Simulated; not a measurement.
# GeBaAg2Se4, PBE: a self-consistent calculation at fixed positions

Program: an electronic-structure code (development build), plane waves with its own PAW datasets. The cell matches entry 1509698 of the Crystallography Open Database, at 0.971 times its volume per atom.

## Input

Lengths are in Å, energies in eV and positions fractional. Keys for the starting density, mixing and convergence are left out.

```yaml
crystal:
  lattice:
    - [-3.494409, 3.595905, 4.086053]
    - [3.494409, -3.595905, 4.086053]
    - [3.494409, 3.595905, -4.086053]
  atoms:
    - { symbol: Ge, position: [0.5, 0.5, 0.0] }
    - { symbol: Ba, position: [0.0, 0.0, 0.0] }
    - { symbol: Ag, position: [0.7092, 0.2092, 0.5] }
    - { symbol: Ag, position: [0.2908, 0.7908, 0.5] }
    - { symbol: Se, position: [0.85125, 0.85325, 0.384] }
    - { symbol: Se, position: [0.46925, 0.46725, 0.616] }
    - { symbol: Se, position: [0.14875, 0.53275, 0.002] }
    - { symbol: Se, position: [0.53075, 0.14675, 0.998] }
kpoints:
  mp_grid: { grid: [4, 4, 4], shift: [0.0, 0.0, 0.0] }
magnetization:
  spin_polarized: false
scf:
  occupations: { method: fermi_dirac }
  lower_state_search: "off"
hamiltonian:
  pseudopotentials: { kind: paw }
  xc: pbe
basis:
  ecutwfc: 420
```

## Result

- Free energy: -47307.5408 eV per cell, -5913.4426 eV per atom (its zero depends on the PAW datasets)
- Energy extrapolated to zero smearing: -47307.5381 eV per cell
- Valence electrons: 126
- k-points at the start of the run: 18
- Spin: not polarised

Electrons near each atom are the smooth valence density's integral over a sphere (radii in Å: Ge 1.40, Ba 1.40, Ag 1.40, Se 1.40). The spheres may overlap, only waves up to 11 Å⁻¹ are summed, and the values aren't ionic charges.

| Atom | Electrons |
|---|---|
| Ge 1 | 13.26 |
| Ba 2 | 7.32 |
| Ag 3 | 18.02 |
| Ag 4 | 18.02 |
| Se 5 | 15.12 |
| Se 6 | 15.12 |
| Se 7 | 15.12 |
| Se 8 | 15.12 |

Long-wave Fourier components of the smooth valence density, as its integral over the cell times exp(-iG·r), in electrons:

| h k l | d, Å | Re | Im |
|---|---|---|---|
| 0 1 -1 | 5.399 | -24.6 | 0.00 |
| 1 0 0 | 5.399 | -24.6 | 0.00 |
| 0 1 0 | 5.311 | -7.45 | 0.00 |
| 1 0 -1 | 5.311 | -7.45 | 0.00 |
| 0 0 1 | 5.012 | -7.17 | 0.00 |
| 1 -1 0 | 5.012 | -7.17 | 0.00 |
| 1 1 -1 | 4.086 | -31.8 | 0.00 |
| 1 -1 1 | 3.596 | 7.63 | 0.00 |
| 1 -1 -1 | 3.494 | 6.60 | 0.00 |
| 0 2 -1 | 3.167 | 34.0 | -35.6 |
| 1 1 0 | 3.167 | 34.0 | 35.6 |
| 1 1 -2 | 3.167 | 34.0 | 35.6 |
| 2 0 -1 | 3.167 | 34.0 | -35.6 |
| 0 1 -2 | 2.978 | 6.19 | -23.3 |

This state isn't known to be the ground state.
